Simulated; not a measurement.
# Si2Cl6, a composed functional: a self-consistent calculation at fixed positions

Program: an electronic-structure code (development build), plane waves with its own PAW datasets. The cell is a known structure type with other elements put in, at an estimated volume. It was generated, and needn't be a real material.

## Input

Lengths are in Å, energies in eV and positions fractional. Keys for the starting density, mixing and convergence are left out.

```yaml
crystal:
  lattice:
    - [6.226349, 0.0, 0.0]
    - [-3.113175, 5.392179, 0.0]
    - [0.0, 0.0, 6.558824]
  atoms:
    - { symbol: Si, position: [0.3333, 0.6667, 0.25] }
    - { symbol: Si, position: [0.6666, 0.3333, 0.75] }
    - { symbol: Cl, position: [0.0393, 0.357, 0.25] }
    - { symbol: Cl, position: [0.6823, 0.0393, 0.75] }
    - { symbol: Cl, position: [0.643, 0.6823, 0.25] }
    - { symbol: Cl, position: [0.9607, 0.643, 0.75] }
    - { symbol: Cl, position: [0.3177, 0.9607, 0.25] }
    - { symbol: Cl, position: [0.357, 0.3177, 0.75] }
kpoints:
  mp_grid: { grid: [4, 4, 3], shift: [0.0, 0.0, 0.0] }
magnetization:
  spin_polarized: false
scf:
  occupations: { method: cold, width: 0.015 }
  lower_state_search: "off"
hamiltonian:
  pseudopotentials: { kind: paw }
  xc: { exchange: rpw86, correlation: none }
basis:
  ecutwfc: 420
```

## Result

- Free energy: -7728.2085 eV per cell, -966.0261 eV per atom (its zero depends on the PAW datasets)
- Energy extrapolated to zero smearing: -7728.2086 eV per cell
- Valence electrons: 50
- k-points at the start of the run: 20
- Spin: not polarised

Electrons near each atom are the smooth valence density's integral over a sphere (radii in Å: Si 1.40, Cl 1.28). The spheres may overlap, only waves up to 11 Å⁻¹ are summed, and the values aren't ionic charges.

| Atom | Electrons |
|---|---|
| Si 1 | 5.05 |
| Si 2 | 5.05 |
| Cl 3 | 6.39 |
| Cl 4 | 6.39 |
| Cl 5 | 6.39 |
| Cl 6 | 6.39 |
| Cl 7 | 6.39 |
| Cl 8 | 6.39 |

Long-wave Fourier components of the smooth valence density, as its integral over the cell times exp(-iG·r), in electrons:

| h k l | d, Å | Re | Im |
|---|---|---|---|
| 0 1 0 | 5.392 | -3.32 | 0.00 |
| 1 -1 0 | 5.392 | -3.32 | 0.00 |
| 1 0 0 | 5.392 | -3.32 | 0.00 |
| 0 1 1 | 4.165 | 6.97 | 0.00 |
| 0 1 -1 | 4.165 | -6.97 | 0.00 |
| 1 -1 1 | 4.165 | 6.97 | 0.00 |
| 1 -1 -1 | 4.165 | -6.97 | 0.00 |
| 1 0 1 | 4.165 | -6.97 | 0.00 |
| 1 0 -1 | 4.165 | 6.97 | 0.00 |
| 0 0 2 | 3.279 | -25.5 | 0.00 |
| 1 -2 0 | 3.113 | -8.16 | 0.00 |
| 1 1 0 | 3.113 | -8.16 | 0.00 |
| 2 -1 0 | 3.113 | -8.16 | 0.00 |
| 1 -2 1 | 2.812 | -15.7 | 0.00 |

This state isn't known to be the ground state.
